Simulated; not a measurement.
# FeSnPt2S4, r2SCAN: a self-consistent calculation at fixed positions

Program: an electronic-structure code (development build), plane waves with its own PAW datasets. The cell is a known structure type with other elements put in, at an estimated volume. It was generated, and needn't be a real material.

## Input

Lengths are in Å, energies in eV and positions fractional. Keys for the starting density, mixing and convergence are left out.

```yaml
crystal:
  lattice:
    - [0.0, 5.706793, 0.0]
    - [5.706793, 0.0, 0.0]
    - [2.853397, 2.853397, -5.448297]
  atoms:
    - { symbol: Fe, position: [0.0, 0.0, 0.0] }
    - { symbol: Sn, position: [0.5, 0.5, 0.0] }
    - { symbol: Pt, position: [0.25, 0.75, 0.5] }
    - { symbol: Pt, position: [0.75, 0.25, 0.5] }
    - { symbol: S, position: [0.377, 0.377, 0.736] }
    - { symbol: S, position: [0.623, 0.113, 0.264] }
    - { symbol: S, position: [0.887, 0.887, 0.736] }
    - { symbol: S, position: [0.113, 0.623, 0.264] }
kpoints:
  mp_grid: { grid: [4, 4, 4], shift: [0.0, 0.0, 0.0] }
magnetization:
  spin_polarized: false
scf:
  occupations: { method: methfessel_paxton, width: 0.0191 }
  lower_state_search: "off"
hamiltonian:
  pseudopotentials: { kind: paw }
  xc: r2scan
basis:
  ecutwfc: 500
```

## Result

- Free energy: -39220.2748 eV per cell, -4902.5344 eV per atom (its zero depends on the PAW datasets)
- Energy extrapolated to zero smearing: -39220.2747 eV per cell
- Valence electrons: 90
- k-points at the start of the run: 13
- Spin: not polarised

Electrons near each atom are the smooth valence density's integral over a sphere (radii in Å: Fe 1.40, Sn 1.40, Pt 1.40, S 1.32). The spheres may overlap, only waves up to 11 Å⁻¹ are summed, and the values aren't ionic charges.

| Atom | Electrons |
|---|---|
| Fe 1 | 15.29 |
| Sn 2 | 12.24 |
| Pt 3 | 17.04 |
| Pt 4 | 17.04 |
| S 5 | 5.43 |
| S 6 | 5.43 |
| S 7 | 5.43 |
| S 8 | 5.43 |

Long-wave Fourier components of the smooth valence density, as its integral over the cell times exp(-iG·r), in electrons:

| h k l | d, Å | Re | Im |
|---|---|---|---|
| 0 0 1 | 5.448 | -6.56 | 0.00 |
| 0 1 0 | 5.055 | 3.29 | 0.00 |
| 1 0 0 | 5.055 | 3.29 | 0.00 |
| 0 1 1 | 5.055 | 3.29 | 0.00 |
| 1 0 1 | 5.055 | 3.29 | 0.00 |
| 1 -1 0 | 4.035 | -3.96 | 0.00 |
| 1 1 1 | 4.035 | -3.96 | 0.00 |
| 1 -1 1 | 3.243 | 43.7 | 11.6 |
| 1 -1 -1 | 3.243 | 43.7 | -11.6 |
| 1 1 0 | 3.243 | 43.7 | 11.6 |
| 1 1 2 | 3.243 | 43.7 | -11.6 |
| 0 1 2 | 3.064 | 3.04 | 0.00 |
| 0 1 -1 | 3.064 | 3.04 | 0.00 |
| 1 0 2 | 3.064 | 3.04 | 0.00 |

This state isn't known to be the ground state.
